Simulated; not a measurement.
# I2Na2O4H8, a composed functional: a self-consistent calculation at fixed positions

Program: an electronic-structure code (development build), plane waves with its own PAW datasets. The cell is a known structure type with other elements put in, at an estimated volume, with no exact symmetry. It was generated, and needn't be a real material.

## Input

Lengths are in Å, energies in eV and positions fractional. Keys for the starting density, mixing and convergence are left out.

```yaml
crystal:
  lattice:
    - [5.89529204, 0.00369513, -0.00933612]
    - [-2.93074862, 6.34960261, 0.00447448]
    - [-1.03950441, -3.04549227, 6.23898338]
  atoms:
    - { symbol: I, position: [0.137772, 0.877636, 0.22266] }
    - { symbol: I, position: [0.859879, 0.121059, 0.774036] }
    - { symbol: Na, position: [0.823328, 0.635465, 0.478785] }
    - { symbol: Na, position: [0.17485, 0.356068, 0.516426] }
    - { symbol: O, position: [0.380281, 0.514141, 0.281401] }
    - { symbol: O, position: [0.616888, 0.484596, 0.71021] }
    - { symbol: O, position: [0.225049, 0.721636, 0.715042] }
    - { symbol: O, position: [0.791026, 0.285573, 0.296912] }
    - { symbol: H, position: [0.38748, 0.843509, 0.735466] }
    - { symbol: H, position: [0.618199, 0.15735, 0.272045] }
    - { symbol: H, position: [0.226108, 0.753964, 0.857975] }
    - { symbol: H, position: [0.791509, 0.259322, 0.146378] }
    - { symbol: H, position: [0.27093, 0.376095, 0.150082] }
    - { symbol: H, position: [0.721274, 0.619355, 0.84971] }
    - { symbol: H, position: [0.346379, 0.628092, 0.275962] }
    - { symbol: H, position: [0.65968, 0.366245, 0.716549] }
kpoints:
  mp_grid: { grid: [4, 3, 3], shift: [0.5, 0.0, 0.5] }
magnetization:
  spin_polarized: false
scf:
  occupations: { method: fermi_dirac }
  lower_state_search: "off"
hamiltonian:
  pseudopotentials: { kind: paw }
  xc: { exchange: { pbe: 0.66, slater: 0.34 }, correlation: vwn5 }
basis:
  ecutwfc: 420
```

## Result

- Free energy: -20386.3401 eV per cell, -1274.1463 eV per atom (its zero depends on the PAW datasets)
- Energy extrapolated to zero smearing: -20386.3401 eV per cell
- Valence electrons: 84
- k-points at the start of the run: 18
- Spin: not polarised

Electrons near each atom are the smooth valence density's integral over a sphere (radii in Å: I 1.40, Na 1.40, O 0.95, H 0.66). The spheres may overlap, only waves up to 11 Å⁻¹ are summed, and the values aren't ionic charges.

| Atom | Electrons |
|---|---|
| I 1 | 15.17 |
| I 2 | 15.17 |
| Na 3 | 8.37 |
| Na 4 | 8.37 |
| O 5 | 6.08 |
| O 6 | 6.00 |
| O 7 | 6.07 |
| O 8 | 5.98 |
| H 9 | 1.17 |
| H 10 | 1.03 |
| H 11 | 1.10 |
| H 12 | 0.94 |
| H 13 | 1.08 |
| H 14 | 1.03 |
| H 15 | 1.22 |
| H 16 | 1.04 |

Long-wave Fourier components of the smooth valence density, as its integral over the cell times exp(-iG·r), in electrons:

| h k l | d, Å | Re | Im |
|---|---|---|---|
| 0 0 1 | 6.237 | -15.4 | -0.15 |
| 0 1 0 | 5.708 | -4.07 | -0.21 |
| 0 1 -1 | 5.612 | 6.60 | 0.34 |
| 1 -1 0 | 5.333 | -1.28 | 0.28 |
| 1 0 0 | 5.042 | 17.3 | -0.02 |
| 1 0 -1 | 4.787 | 13.6 | 0.00 |
| 1 -1 1 | 4.166 | -22.4 | -0.29 |
| 1 -1 -1 | 3.950 | 11.8 | 0.29 |
| 0 1 1 | 3.513 | 20.8 | 1.42 |
| 0 1 -2 | 3.446 | -18.4 | -0.32 |
| 1 1 -1 | 3.439 | 12.3 | 0.20 |
| 1 0 1 | 3.401 | -15.5 | -1.42 |
| 1 -2 1 | 3.330 | -22.6 | -0.32 |
| 1 -2 0 | 3.290 | -34.1 | 0.59 |

This state isn't known to be the ground state.
